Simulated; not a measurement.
# Sn2H2Ca2, a composed functional: a self-consistent calculation at fixed positions

Program: an electronic-structure code (development build), plane waves with its own PAW datasets. The cell is a known structure type with other elements put in, then strained and with its atoms displaced. It was generated, and needn't be a real material.

## Input

Lengths are in Å, energies in eV and positions fractional. Keys for the starting density, mixing and convergence are left out.

```yaml
crystal:
  lattice:
    - [4.323377, 0.002351, -0.001031]
    - [0.002351, 4.319444, 0.000525]
    - [-0.001724, 0.000879, 7.229525]
  atoms:
    - { symbol: Sn, position: [0.291701, 0.280063, 0.719552] }
    - { symbol: Sn, position: [0.716429, 0.749852, 0.244312] }
    - { symbol: H, position: [0.735863, 0.229102, 0.50756] }
    - { symbol: H, position: [0.268901, 0.731113, 0.510593] }
    - { symbol: Ca, position: [0.250659, 0.250516, 0.189337] }
    - { symbol: Ca, position: [0.752467, 0.751456, 0.832558] }
kpoints:
  mp_grid: { grid: [4, 4, 3], shift: [0.0, 0.5, 0.5] }
magnetization:
  spin_polarized: false
scf:
  occupations: { method: fermi_dirac }
  lower_state_search: "off"
hamiltonian:
  pseudopotentials: { kind: paw }
  xc: { exchange: rpbe, correlation: pbe }
basis:
  ecutwfc: 420
```

## Result

- Free energy: -15738.3116 eV per cell, -2623.0519 eV per atom (its zero depends on the PAW datasets)
- Energy extrapolated to zero smearing: -15738.2333 eV per cell
- Valence electrons: 50
- k-points at the start of the run: 24
- Spin: not polarised

Electrons near each atom are the smooth valence density's integral over a sphere (radii in Å: Sn 1.40, H 0.66, Ca 1.40). The spheres may overlap, only waves up to 11 Å⁻¹ are summed, and the values aren't ionic charges.

| Atom | Electrons |
|---|---|
| Sn 1 | 12.18 |
| Sn 2 | 12.25 |
| H 3 | 0.50 |
| H 4 | 0.50 |
| Ca 5 | 8.46 |
| Ca 6 | 8.46 |

Long-wave Fourier components of the smooth valence density, as its integral over the cell times exp(-iG·r), in electrons:

| h k l | d, Å | Re | Im |
|---|---|---|---|
| 0 0 1 | 7.229 | 3.80 | -0.69 |
| 1 0 0 | 4.323 | -5.04 | 0.15 |
| 0 1 0 | 4.319 | -1.93 | 0.21 |
| 1 0 -1 | 3.711 | -6.19 | 3.23 |
| 1 0 1 | 3.710 | 7.31 | 2.57 |
| 0 1 1 | 3.708 | 7.42 | 1.25 |
| 0 1 -1 | 3.708 | -6.75 | 4.63 |
| 0 0 2 | 3.615 | -24.5 | -3.31 |
| 1 1 0 | 3.057 | -25.3 | 2.21 |
| 1 -1 0 | 3.054 | 26.1 | 1.28 |
| 1 1 -1 | 2.816 | 0.15 | -1.84 |
| 1 1 1 | 2.816 | -9.78 | 0.36 |
| 1 -1 -1 | 2.814 | 2.52 | 0.33 |
| 1 -1 1 | 2.813 | 6.83 | -0.37 |

This state isn't known to be the ground state.
